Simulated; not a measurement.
# Eu2B2Te, PBEsol: a self-consistent calculation at fixed positions

Program: an electronic-structure code (development build), plane waves with its own PAW datasets. The cell is a known structure type with other elements put in, at an estimated volume. It was generated, and needn't be a real material.

## Input

Lengths are in Å, energies in eV and positions fractional. Keys for the starting density, mixing and convergence are left out.

```yaml
crystal:
  lattice:
    - [0.0, 4.04037258, 0.0]
    - [4.04037258, 0.0, 0.0]
    - [2.02018629, 2.02018629, -6.4039138]
  atoms:
    - { symbol: Eu, position: [0.34094, 0.34094, 0.31812] }
    - { symbol: Eu, position: [0.65906, 0.65906, 0.68188] }
    - { symbol: B, position: [0.25, 0.75, 0.5] }
    - { symbol: B, position: [0.75, 0.25, 0.5] }
    - { symbol: Te, position: [0.0, 0.0, 0.0] }
kpoints:
  mp_grid: { grid: [5, 5, 3], shift: [0.5, 0.5, 0.5] }
magnetization:
  spin_polarized: false
scf:
  occupations: { method: fermi_dirac, width: 0.05 }
  lower_state_search: "off"
hamiltonian:
  pseudopotentials: { kind: paw }
  xc: pbesol
basis:
  ecutwfc: 420
```

## Result

- Free energy: -24521.3507 eV per cell, -4904.2701 eV per atom (its zero depends on the PAW datasets)
- Energy extrapolated to zero smearing: -24521.1007 eV per cell
- Valence electrons: 56
- k-points at the start of the run: 24
- Spin: not polarised

Electrons near each atom are the smooth valence density's integral over a sphere (radii in Å: Eu 1.40, B 1.15, Te 1.40). The spheres may overlap, only waves up to 11 Å⁻¹ are summed, and the values aren't ionic charges.

| Atom | Electrons |
|---|---|
| Eu 1 | 15.07 |
| Eu 2 | 15.07 |
| B 3 | 2.75 |
| B 4 | 2.75 |
| Te 5 | 14.02 |

Long-wave Fourier components of the smooth valence density, as its integral over the cell times exp(-iG·r), in electrons:

| h k l | d, Å | Re | Im |
|---|---|---|---|
| 0 0 1 | 6.404 | -3.44 | 0.00 |
| 0 1 0 | 3.853 | -1.18 | 0.00 |
| 0 1 1 | 3.853 | -1.18 | 0.00 |
| 1 0 0 | 3.853 | -1.18 | 0.00 |
| 1 0 1 | 3.853 | -1.18 | 0.00 |
| 0 0 2 | 3.202 | -0.13 | 0.00 |
| 0 1 2 | 2.935 | 27.8 | 0.00 |
| 0 1 -1 | 2.935 | 27.8 | 0.00 |
| 1 0 2 | 2.935 | 27.8 | 0.00 |
| 1 0 -1 | 2.935 | 27.8 | 0.00 |
| 1 1 1 | 2.857 | 24.7 | 0.00 |
| 1 -1 0 | 2.857 | 24.7 | 0.00 |
| 1 1 0 | 2.609 | 3.29 | 0.00 |
| 1 1 2 | 2.609 | 3.29 | 0.00 |

This state isn't known to be the ground state.
